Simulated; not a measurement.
# N2Sm2, PBEsol +U with spin-orbit coupling: a self-consistent calculation at fixed positions

Program: an electronic-structure code (development build), plane waves with its own PAW datasets. The cell is strained, with displaced atoms. It was generated, and needn't be a real material.

## Input

Lengths are in Å, energies in eV and positions fractional. Keys for the starting density, mixing and convergence are left out.

```yaml
crystal:
  lattice:
    - [-2.534569, 4.967529, 2.45762]
    - [2.526484, -0.031466, 2.512466]
    - [2.528007, 2.496978, -0.032989]
  atoms:
    - { symbol: "N", position: [0.030167, 0.996534, 0.968714] }
    - { symbol: "N", position: [0.504169, 0.562599, 0.0014] }
    - { symbol: Sm, position: [0.235676, 0.693187, 0.48635] }
    - { symbol: Sm, position: [0.760927, 0.209176, 0.517099] }
kpoints:
  mp_grid: { grid: [3, 6, 6], shift: [0.0, 0.5, 0.0] }
magnetization:
  noncollinear: true
  spin_orbit: true
scf:
  occupations: { method: fermi_dirac }
hamiltonian:
  pseudopotentials: { kind: paw_fr }
  xc: pbesol
  hubbard:
    projectors: all-electron-ortho-atomic
    sites: [{ species: Sm, l: f, u_eff: 1.03 }]
basis:
  ecutwfc: 420
```

## Result

- Free energy: -17060.6979 eV per cell, -4265.1745 eV per atom (its zero depends on the PAW datasets)
- Energy extrapolated to zero smearing: -17060.5335 eV per cell
- Valence electrons: 42
- k-points at the start of the run: 54
- Spin: spinor wavefunctions, with every site's spin moment under 0.01 μB

Electrons near each atom are the smooth valence density's integral over a sphere (radii in Å: N 1.02, Sm 1.40). The spheres may overlap, only waves up to 11 Å⁻¹ are summed, and the values aren't ionic charges.

| Atom | Electrons |
|---|---|
| N 1 | 4.80 |
| N 2 | 4.73 |
| Sm 3 | 13.90 |
| Sm 4 | 13.79 |

Eigenvalues of the Hubbard occupation matrices (spin and orbital together):

- Sm 3 4f: 0.02 0.02 0.03 0.03 0.04 0.04 0.05 0.05 0.72 0.72 0.82 0.82 0.94 0.94
- Sm 4 4f: 0.01 0.01 0.02 0.02 0.03 0.03 0.04 0.04 0.76 0.76 0.85 0.85 0.94 0.94

Long-wave Fourier components of the smooth valence density, as the integral over the cell of the density times exp(-iG·r), in electrons:

| h k l | d, Å | Re | Im |
|---|---|---|---|
| 1 0 0 | 5.765 | 2.00 | -0.75 |
| 0 1 0 | 3.051 | -0.56 | 1.18 |
| 1 0 1 | 3.037 | -3.06 | 0.15 |
| 0 1 1 | 3.036 | 2.66 | 2.93 |
| 0 0 1 | 2.928 | -10.1 | 0.83 |
| 1 -1 0 | 2.925 | -9.63 | 5.45 |
| 2 0 0 | 2.883 | -9.94 | -1.78 |
| 1 1 1 | 2.876 | -9.03 | -6.20 |
| 1 -1 -1 | 2.529 | 19.2 | -4.09 |
| 1 1 0 | 2.515 | 18.9 | 2.66 |
| 2 0 1 | 2.498 | 19.4 | -0.58 |
| 1 0 -1 | 2.324 | 0.05 | -0.96 |
| 2 -1 0 | 2.316 | -1.38 | -1.51 |
| 2 1 1 | 2.274 | -3.31 | -0.48 |

A later search on this cell and these settings reached a lower state, so the state above isn't the ground state. An open f shell has many self-consistent states, and a run often ends in a higher one.
